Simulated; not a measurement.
# Ge2Ag2La2, r2SCAN: a self-consistent calculation at fixed positions

Program: an electronic-structure code (development build), plane waves with its own PAW datasets. The cell matches entry 1509369 of the Crystallography Open Database, at 0.985 times its volume per atom.

## Input

Lengths are in Å, energies in eV and positions fractional. Keys for the starting density, mixing and convergence are left out.

```yaml
crystal:
  lattice:
    - [4.53596664, 0.0, 0.0]
    - [-2.26798332, 3.92826234, 0.0]
    - [0.0, 0.0, 7.85751969]
  atoms:
    - { symbol: Ge, position: [0.3333, 0.6667, 0.4582] }
    - { symbol: Ge, position: [0.6666, 0.3333, 0.9582] }
    - { symbol: Ag, position: [0.3333, 0.6667, 0.0014] }
    - { symbol: Ag, position: [0.6666, 0.3333, 0.5014] }
    - { symbol: La, position: [0.0, 0.0, 0.25] }
    - { symbol: La, position: [0.0, 0.0, 0.75] }
kpoints:
  mp_grid: { grid: [5, 5, 3], shift: [0.0, 0.0, 0.0] }
magnetization:
  spin_polarized: false
scf:
  occupations: { method: fermi_dirac }
  lower_state_search: "off"
hamiltonian:
  pseudopotentials: { kind: paw }
  xc: r2scan
basis:
  ecutwfc: 500
```

## Result

- Free energy: -36347.2912 eV per cell, -6057.8819 eV per atom (its zero depends on the PAW datasets)
- Energy extrapolated to zero smearing: -36347.2788 eV per cell
- Valence electrons: 88
- k-points at the start of the run: 24
- Spin: not polarised

Electrons near each atom are the smooth valence density's integral over a sphere (radii in Å: Ge 1.40, Ag 1.40, La 1.40). The spheres may overlap, only waves up to 11 Å⁻¹ are summed, and the values aren't ionic charges.

| Atom | Electrons |
|---|---|
| Ge 1 | 13.07 |
| Ge 2 | 13.07 |
| Ag 3 | 18.24 |
| Ag 4 | 18.24 |
| La 5 | 8.19 |
| La 6 | 8.19 |

Long-wave Fourier components of the smooth valence density, as the integral over the cell of the density times exp(-iG·r), in electrons:

| h k l | d, Å | Re | Im |
|---|---|---|---|
| 0 0 2 | 3.929 | 37.3 | 10.7 |
| 1 0 0 | 3.928 | -14.4 | -0.01 |
| 1 -1 0 | 3.928 | -14.4 | -0.01 |
| 0 1 0 | 3.928 | -14.4 | 0.00 |
| 1 0 1 | 3.514 | -5.05 | -6.50 |
| 1 0 -1 | 3.514 | 5.05 | -6.49 |
| 1 -1 1 | 3.514 | 5.05 | 6.50 |
| 1 -1 -1 | 3.514 | -5.05 | 6.49 |
| 0 1 1 | 3.514 | 5.05 | 6.50 |
| 0 1 -1 | 3.514 | -5.05 | 6.50 |
| 1 0 2 | 2.778 | -26.8 | -4.46 |
| 1 0 -2 | 2.778 | -26.8 | 4.45 |
| 1 -1 2 | 2.778 | -26.8 | -4.46 |
| 1 -1 -2 | 2.778 | -26.8 | 4.45 |

This state isn't known to be the ground state.
